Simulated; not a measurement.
# Bi4I4S4, PBE: a self-consistent calculation at fixed positions

Program: an electronic-structure code (development build), plane waves with its own PAW datasets. The cell is strained, with displaced atoms. It was generated, and needn't be a real material.

## Input

Lengths are in Å, energies in eV and positions fractional. Keys for the starting density, mixing and convergence are left out.

```yaml
crystal:
  lattice:
    - [8.637854, -0.054784, -0.018576]
    - [-0.065728, 10.372617, 0.126291]
    - [-0.009091, 0.051512, 4.085243]
  atoms:
    - { symbol: Bi, position: [0.124761, 0.116641, 0.246675] }
    - { symbol: Bi, position: [0.873891, 0.88224, 0.768178] }
    - { symbol: Bi, position: [0.628135, 0.367305, 0.245206] }
    - { symbol: Bi, position: [0.362281, 0.628728, 0.765035] }
    - { symbol: I, position: [0.480809, 0.828837, 0.267341] }
    - { symbol: I, position: [0.512163, 0.184108, 0.747607] }
    - { symbol: I, position: [0.991331, 0.680997, 0.248426] }
    - { symbol: I, position: [0.012492, 0.320109, 0.730824] }
    - { symbol: S, position: [0.818583, 0.047947, 0.263311] }
    - { symbol: S, position: [0.183727, 0.962599, 0.760411] }
    - { symbol: S, position: [0.324725, 0.453648, 0.240755] }
    - { symbol: S, position: [0.684599, 0.546847, 0.760667] }
kpoints:
  mp_grid: { grid: [2, 2, 5], shift: [0.0, 0.5, 0.0] }
magnetization:
  spin_polarized: false
scf:
  occupations: { method: fermi_dirac }
  lower_state_search: "off"
hamiltonian:
  pseudopotentials: { kind: paw }
  xc: pbe
basis:
  ecutwfc: 420
```

## Result

- Free energy: -83249.5044 eV per cell, -6937.4587 eV per atom (its zero depends on the PAW datasets)
- Energy extrapolated to zero smearing: -83249.5039 eV per cell
- Valence electrons: 152
- k-points at the start of the run: 10
- Spin: not polarised

Electrons near each atom are the smooth valence density's integral over a sphere (radii in Å: Bi 1.40, I 1.40, S 1.32). The spheres may overlap, only waves up to 11 Å⁻¹ are summed, and the values aren't ionic charges.

| Atom | Electrons |
|---|---|
| Bi 1 | 12.69 |
| Bi 2 | 12.64 |
| Bi 3 | 12.65 |
| Bi 4 | 12.61 |
| I 5 | 15.10 |
| I 6 | 15.13 |
| I 7 | 15.09 |
| I 8 | 15.10 |
| S 9 | 5.23 |
| S 10 | 5.27 |
| S 11 | 5.21 |
| S 12 | 5.16 |

Long-wave Fourier components of the smooth valence density, as its integral over the cell times exp(-iG·r), in electrons:

| h k l | d, Å | Re | Im |
|---|---|---|---|
| 0 1 0 | 10.370 | 2.18 | -1.04 |
| 1 0 0 | 8.637 | 0.86 | -1.42 |
| 1 -1 0 | 6.678 | 5.00 | -1.06 |
| 1 1 0 | 6.596 | 9.55 | 1.12 |
| 0 2 0 | 5.185 | -19.0 | 0.97 |
| 1 -2 0 | 4.470 | 21.0 | 1.74 |
| 1 2 0 | 4.421 | -17.7 | -2.25 |
| 2 0 0 | 4.319 | 38.3 | 0.71 |
| 0 0 1 | 4.084 | 0.10 | -0.11 |
| 2 -1 0 | 4.005 | 33.5 | 1.98 |
| 2 1 0 | 3.969 | -30.6 | -0.93 |
| 0 1 1 | 3.833 | 12.0 | 0.58 |
| 0 1 -1 | 3.768 | -12.9 | 2.66 |
| 1 0 -1 | 3.698 | 0.15 | -0.30 |

This state isn't known to be the ground state.
